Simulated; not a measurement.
# Lu2Sr2Cu2S6, a composed functional: a self-consistent calculation at fixed positions

Program: an electronic-structure code (development build), plane waves with its own PAW datasets. The cell is a slab in vacuum. It was generated, and needn't be a real material.

## Input

Lengths are in Å, energies in eV and positions fractional. Keys for the starting density, mixing and convergence are left out.

```yaml
crystal:
  lattice:
    - [6.589399, 0.0, 0.0]
    - [1.228721, -3.770435, 0.0]
    - [0.0, 0.0, 25.50730829]
  atoms:
    - { symbol: Lu, position: [0.018613, 0.995323, 0.56282805] }
    - { symbol: Lu, position: [0.997235, 0.015406, 0.36085342] }
    - { symbol: Sr, position: [0.530118, 0.737248, 0.46475032] }
    - { symbol: Sr, position: [0.508726, 0.242234, 0.66619043] }
    - { symbol: Cu, position: [0.063602, 0.460476, 0.45810043] }
    - { symbol: Cu, position: [0.950424, 0.512986, 0.66602743] }
    - { symbol: S, position: [0.273569, 0.376913, 0.54065432] }
    - { symbol: S, position: [0.721497, 0.635345, 0.33323783] }
    - { symbol: S, position: [0.728883, 0.636062, 0.59247824] }
    - { symbol: S, position: [0.285624, 0.357144, 0.38529508] }
    - { symbol: S, position: [0.860407, 0.046713, 0.45960632] }
    - { symbol: S, position: [0.158249, 0.935127, 0.66676217] }
kpoints:
  mp_grid: { grid: [3, 5, 1], shift: [0.0, 0.0, 0.0] }
magnetization:
  spin_polarized: false
scf:
  occupations: { method: fermi_dirac }
  lower_state_search: "off"
hamiltonian:
  pseudopotentials: { kind: paw }
  xc:
    exchange: { pbe: { weight: 1.0, kappa: 0.907, mu: 0.2058 } }
    correlation: lda
efield:
  axis: 3
  dipole_correction: true
  amplitude: 0.003
basis:
  ecutwfc: 420
```

## Result

- Free energy: -55582.0630 eV per cell, -4631.8386 eV per atom (its zero depends on the PAW datasets)
- Energy extrapolated to zero smearing: -55581.9982 eV per cell
- Valence electrons: 144
- k-points at the start of the run: 8
- Spin: not polarised

Electrons near each atom are the smooth valence density's integral over a sphere (radii in Å: Lu 1.40, Sr 1.40, Cu 1.40, S 1.32). The spheres may overlap, only waves up to 11 Å⁻¹ are summed, and the values aren't ionic charges.

| Atom | Electrons |
|---|---|
| Lu 1 | 22.85 |
| Lu 2 | 22.79 |
| Sr 3 | 8.01 |
| Sr 4 | 8.00 |
| Cu 5 | 18.71 |
| Cu 6 | 18.54 |
| S 7 | 5.49 |
| S 8 | 5.24 |
| S 9 | 5.43 |
| S 10 | 5.38 |
| S 11 | 5.57 |
| S 12 | 5.44 |

Long-wave Fourier components of the smooth valence density, as its integral over the cell times exp(-iG·r), in electrons:

| h k l | d, Å | Re | Im |
|---|---|---|---|
| 0 0 1 | 25.507 | -108 | 7.56 |
| 0 0 2 | 12.754 | 30.9 | -3.94 |
| 0 0 3 | 8.502 | 25.9 | -7.02 |
| 0 0 4 | 6.377 | -28.9 | 11.0 |
| 1 0 0 | 6.265 | 64.6 | -1.96 |
| 1 0 1 | 6.084 | -50.0 | 4.09 |
| 1 0 -1 | 6.084 | -48.4 | 5.12 |
| 1 0 2 | 5.623 | 17.7 | -8.02 |
| 1 0 -2 | 5.623 | 12.1 | -10.7 |
| 0 0 5 | 5.101 | -2.33 | -1.43 |
| 1 0 3 | 5.044 | 9.12 | 10.1 |
| 1 0 -3 | 5.044 | 17.6 | 10.5 |
| 1 0 4 | 4.469 | -16.6 | -10.6 |
| 1 0 -4 | 4.469 | -21.3 | 0.17 |

This state isn't known to be the ground state.
